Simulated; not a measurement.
# N4W4, PBEsol: a self-consistent calculation at fixed positions

Program: an electronic-structure code (development build), plane waves with its own PAW datasets. The cell is strained, with displaced atoms. It was generated, and needn't be a real material.

## Input

Lengths are in Å, energies in eV and positions fractional. Keys for the starting density, mixing and convergence are left out.

```yaml
crystal:
  lattice:
    - [4.349918, 2.510926, -0.001676]
    - [-1.451541, 2.513643, 0.003001]
    - [-0.00458, 0.004143, 5.666398]
  atoms:
    - { symbol: "N", position: [0.958445, 0.974232, 0.990865] }
    - { symbol: "N", position: [0.991748, 0.993085, 0.535937] }
    - { symbol: "N", position: [0.545137, 0.507487, 0.005293] }
    - { symbol: "N", position: [0.462719, 0.402984, 0.504665] }
    - { symbol: W, position: [0.167853, 0.547318, 0.27366] }
    - { symbol: W, position: [0.169946, 0.573095, 0.781889] }
    - { symbol: W, position: [0.676698, 0.03698, 0.280111] }
    - { symbol: W, position: [0.67399, 0.025538, 0.757067] }
kpoints:
  mp_grid: { grid: [4, 6, 3], shift: [0.5, 0.0, 0.0] }
magnetization:
  spin_polarized: false
scf:
  occupations: { method: fermi_dirac }
  lower_state_search: "off"
hamiltonian:
  pseudopotentials: { kind: paw }
  xc: pbesol
basis:
  ecutwfc: 420
```

## Result

- Free energy: -42540.1315 eV per cell, -5317.5164 eV per atom (its zero depends on the PAW datasets)
- Energy extrapolated to zero smearing: -42540.0489 eV per cell
- Valence electrons: 76
- k-points at the start of the run: 36
- Spin: not polarised

Electrons near each atom are the smooth valence density's integral over a sphere (radii in Å: N 1.02, W 1.40). The spheres may overlap, only waves up to 11 Å⁻¹ are summed, and the values aren't ionic charges.

| Atom | Electrons |
|---|---|
| N 1 | 5.16 |
| N 2 | 5.11 |
| N 3 | 5.00 |
| N 4 | 5.15 |
| W 5 | 12.83 |
| W 6 | 13.03 |
| W 7 | 13.03 |
| W 8 | 13.31 |

Long-wave Fourier components of the smooth valence density, as the integral over the cell of the density times exp(-iG·r), in electrons:

| h k l | d, Å | Re | Im |
|---|---|---|---|
| 0 0 1 | 5.666 | -0.95 | 1.31 |
| 1 0 0 | 5.023 | 0.92 | 1.95 |
| 1 0 -1 | 3.760 | 0.97 | 0.47 |
| 1 0 1 | 3.757 | 0.71 | 1.93 |
| 0 1 0 | 2.903 | 1.34 | 1.40 |
| 0 0 2 | 2.833 | -13.9 | 6.53 |
| 0 1 1 | 2.586 | -2.89 | 4.12 |
| 0 1 -1 | 2.581 | -0.25 | 1.16 |
| 1 -1 0 | 2.513 | -5.26 | 14.9 |
| 1 1 0 | 2.513 | 5.21 | 25.2 |
| 2 0 0 | 2.511 | -2.86 | -17.6 |
| 1 0 -2 | 2.468 | -1.53 | 0.35 |
| 1 0 2 | 2.467 | 0.58 | 0.70 |
| 1 -1 -1 | 2.299 | 0.01 | -0.36 |

This state isn't known to be the ground state.
